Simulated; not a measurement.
# Hf2Si4, r2SCAN: a self-consistent calculation at fixed positions

Program: an electronic-structure code (development build), plane waves with its own PAW datasets. The cell is a known structure type with other elements put in, then strained and with its atoms displaced. It was generated, and needn't be a real material.

## Input

Lengths are in Å, energies in eV and positions fractional. Keys for the starting density, mixing and convergence are left out.

```yaml
crystal:
  lattice:
    - [3.633889, 0.072808, 0.013565]
    - [1.673786, -7.639859, -0.022635]
    - [-0.013438, -0.014821, -3.800309]
  atoms:
    - { symbol: Hf, position: [0.105974, 0.780667, 0.761419] }
    - { symbol: Hf, position: [0.905095, 0.20434, 0.240592] }
    - { symbol: Si, position: [0.76251, 0.490565, 0.764984] }
    - { symbol: Si, position: [0.282796, 0.485503, 0.255061] }
    - { symbol: Si, position: [0.482725, 0.112697, 0.729393] }
    - { symbol: Si, position: [0.575828, 0.877301, 0.266065] }
kpoints:
  mp_grid: { grid: [5, 3, 5], shift: [0.0, 0.0, 0.5] }
magnetization:
  spin_polarized: false
scf:
  occupations: { method: fermi_dirac }
  lower_state_search: "off"
hamiltonian:
  pseudopotentials: { kind: paw }
  xc: r2scan
basis:
  ecutwfc: 500
```

## Result

- Free energy: -34025.0379 eV per cell, -5670.8396 eV per atom (its zero depends on the PAW datasets)
- Energy extrapolated to zero smearing: -34025.0120 eV per cell
- Valence electrons: 68
- k-points at the start of the run: 38
- Spin: not polarised

Electrons near each atom are the smooth valence density's integral over a sphere (radii in Å: Hf 1.40, Si 1.40). The spheres may overlap, only waves up to 11 Å⁻¹ are summed, and the values aren't ionic charges.

| Atom | Electrons |
|---|---|
| Hf 1 | 24.00 |
| Hf 2 | 24.07 |
| Si 3 | 3.36 |
| Si 4 | 3.36 |
| Si 5 | 3.49 |
| Si 6 | 3.47 |

Long-wave Fourier components of the smooth valence density, as the integral over the cell of the density times exp(-iG·r), in electrons:

| h k l | d, Å | Re | Im |
|---|---|---|---|
| 0 1 0 | 7.672 | 9.74 | 0.20 |
| 0 2 0 | 3.836 | -31.4 | -2.77 |
| 0 0 1 | 3.800 | 2.30 | -0.06 |
| 1 0 0 | 3.565 | 27.8 | -0.43 |
| 1 1 0 | 3.504 | 26.5 | 0.80 |
| 0 1 1 | 3.416 | -34.3 | -1.39 |
| 0 1 -1 | 3.395 | 34.6 | 1.92 |
| 1 -1 0 | 3.017 | -14.2 | 1.30 |
| 1 2 0 | 2.909 | -15.8 | -0.83 |
| 0 2 1 | 2.710 | -15.0 | -1.31 |
| 0 2 -1 | 2.690 | 11.3 | 1.22 |
| 1 0 -1 | 2.611 | -15.7 | 0.42 |
| 1 0 1 | 2.589 | 19.2 | -0.65 |
| 1 1 -1 | 2.583 | 20.9 | 0.31 |

This state isn't known to be the ground state.
